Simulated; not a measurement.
# Ag2Y2, a composed functional: a self-consistent calculation at fixed positions

Program: an electronic-structure code (development build), plane waves with its own PAW datasets. The cell is strained, with displaced atoms. It was generated, and needn't be a real material.

## Input

Lengths are in Å, energies in eV and positions fractional. Keys for the starting density, mixing and convergence are left out.

```yaml
crystal:
  lattice:
    - [7.369598, -0.07116, 0.029541]
    - [-0.03558, 3.609552, -0.090071]
    - [0.014771, -0.090071, 3.60726]
  atoms:
    - { symbol: Ag, position: [0.997104, 0.995198, 0.99054] }
    - { symbol: Ag, position: [0.507277, 0.97705, 0.948359] }
    - { symbol: "Y", position: [0.269138, 0.481101, 0.511233] }
    - { symbol: "Y", position: [0.76039, 0.570903, 0.576233] }
kpoints:
  mp_grid: { grid: [3, 5, 5], shift: [0.0, 0.5, 0.0] }
magnetization:
  spin_polarized: false
scf:
  occupations: { method: fermi_dirac, width: 0.051 }
  lower_state_search: "off"
hamiltonian:
  pseudopotentials: { kind: paw }
  xc: { exchange: { rpw86: 0.27, slater: 0.73 }, correlation: pbe }
basis:
  ecutwfc: 420
```

## Result

- Free energy: -22439.4777 eV per cell, -5609.8694 eV per atom (its zero depends on the PAW datasets)
- Energy extrapolated to zero smearing: -22439.4683 eV per cell
- Valence electrons: 60
- k-points at the start of the run: 38
- Spin: not polarised

Electrons near each atom are the smooth valence density's integral over a sphere (radii in Å: Ag 1.40, Y 1.40). The spheres may overlap, only waves up to 11 Å⁻¹ are summed, and the values aren't ionic charges.

| Atom | Electrons |
|---|---|
| Ag 1 | 18.10 |
| Ag 2 | 18.15 |
| Y 3 | 8.79 |
| Y 4 | 8.88 |

Long-wave Fourier components of the smooth valence density, as the integral over the cell of the density times exp(-iG·r), in electrons:

| h k l | d, Å | Re | Im |
|---|---|---|---|
| 1 0 0 | 7.368 | -0.50 | 1.19 |
| 2 0 0 | 3.684 | 16.0 | 1.59 |
| 0 1 0 | 3.606 | 16.3 | 4.46 |
| 0 0 1 | 3.604 | 15.8 | 8.76 |
| 1 -1 0 | 3.264 | 3.68 | 2.61 |
| 1 0 1 | 3.247 | -1.36 | -1.93 |
| 1 0 -1 | 3.228 | 3.43 | 4.72 |
| 1 1 0 | 3.214 | -2.65 | 0.04 |
| 0 1 -1 | 2.615 | 30.9 | -1.37 |
| 2 -1 0 | 2.602 | 30.2 | -2.74 |
| 2 0 1 | 2.586 | 29.4 | -0.13 |
| 2 0 -1 | 2.567 | 29.3 | -3.99 |
| 2 1 0 | 2.553 | 29.6 | -1.48 |
| 0 1 1 | 2.488 | 26.7 | 2.76 |

This state isn't known to be the ground state.
